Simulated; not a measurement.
# F5NbS, PBE: a self-consistent calculation at fixed positions

Program: an electronic-structure code (development build), plane waves with its own PAW datasets. The system is an isolated atom, molecule or cluster in a periodic box.

## Input

Lengths are in Å, energies in eV and positions fractional. Keys for the starting density, mixing and convergence are left out.

```yaml
crystal:
  lattice:
    - [12.320627, 0.0, 0.0]
    - [0.0, 12.320627, 0.0]
    - [0.0, 0.0, 12.320627]
  atoms:
    - { symbol: F, position: [0.5, 0.5, 0.5] }
    - { symbol: Nb, position: [0.519772797, 0.335053243, 0.466803711] }
    - { symbol: F, position: [0.519772797, 0.335053243, 0.331291959] }
    - { symbol: S, position: [0.519772797, 0.595221629, 0.42672277] }
    - { symbol: F, position: [0.614994427, 0.575448832, 0.35344554] }
    - { symbol: F, position: [0.424551168, 0.614994427, 0.35344554] }
    - { symbol: F, position: [0.539545595, 0.690443259, 0.5] }
kpoints:
  mp_grid: { grid: [1, 1, 1], shift: [0.0, 0.0, 0.0] }
magnetization:
  spin_polarized: false
scf:
  occupations: { method: fermi_dirac }
  lower_state_search: "off"
hamiltonian:
  pseudopotentials: { kind: paw }
  xc: pbe
basis:
  ecutwfc: 420
```

## Result

- Free energy: -9479.8112 eV per cell, -1354.2587 eV per atom (its zero depends on the PAW datasets)
- Energy extrapolated to zero smearing: -9479.6917 eV per cell
- Valence electrons: 54
- k-points at the start of the run: 1
- Spin: not polarised

Electrons near each atom are the smooth valence density's integral over a sphere (radii in Å: F 0.96, Nb 1.40, S 1.32). The spheres may overlap, only waves up to 11 Å⁻¹ are summed, and the values aren't ionic charges.

| Atom | Electrons |
|---|---|
| F 1 | 6.96 |
| Nb 2 | 12.07 |
| F 3 | 6.85 |
| S 4 | 10.26 |
| F 5 | 6.87 |
| F 6 | 6.88 |
| F 7 | 6.87 |

Long-wave Fourier components of the smooth valence density, as its integral over the cell times exp(-iG·r), in electrons:

| h k l | d, Å | Re | Im |
|---|---|---|---|
| 0 0 1 | 12.321 | -42.6 | -22.0 |
| 0 1 0 | 12.321 | -35.0 | 0.41 |
| 1 0 0 | 12.321 | -49.4 | 6.17 |
| 0 1 1 | 8.712 | 27.4 | 14.6 |
| 0 1 -1 | 8.712 | 27.3 | -15.6 |
| 1 0 1 | 8.712 | 41.8 | 14.5 |
| 1 0 -1 | 8.712 | 36.9 | -24.4 |
| 1 1 0 | 8.712 | 31.8 | -3.35 |
| 1 -1 0 | 8.712 | 31.7 | -4.64 |
| 1 1 1 | 7.113 | -26.0 | -10.9 |
| 1 1 -1 | 7.113 | -23.7 | 16.6 |
| 1 -1 1 | 7.113 | -28.3 | -9.27 |
| 1 -1 -1 | 7.113 | -22.5 | 15.3 |
| 0 0 2 | 6.160 | 18.9 | 26.3 |

This state isn't known to be the ground state.
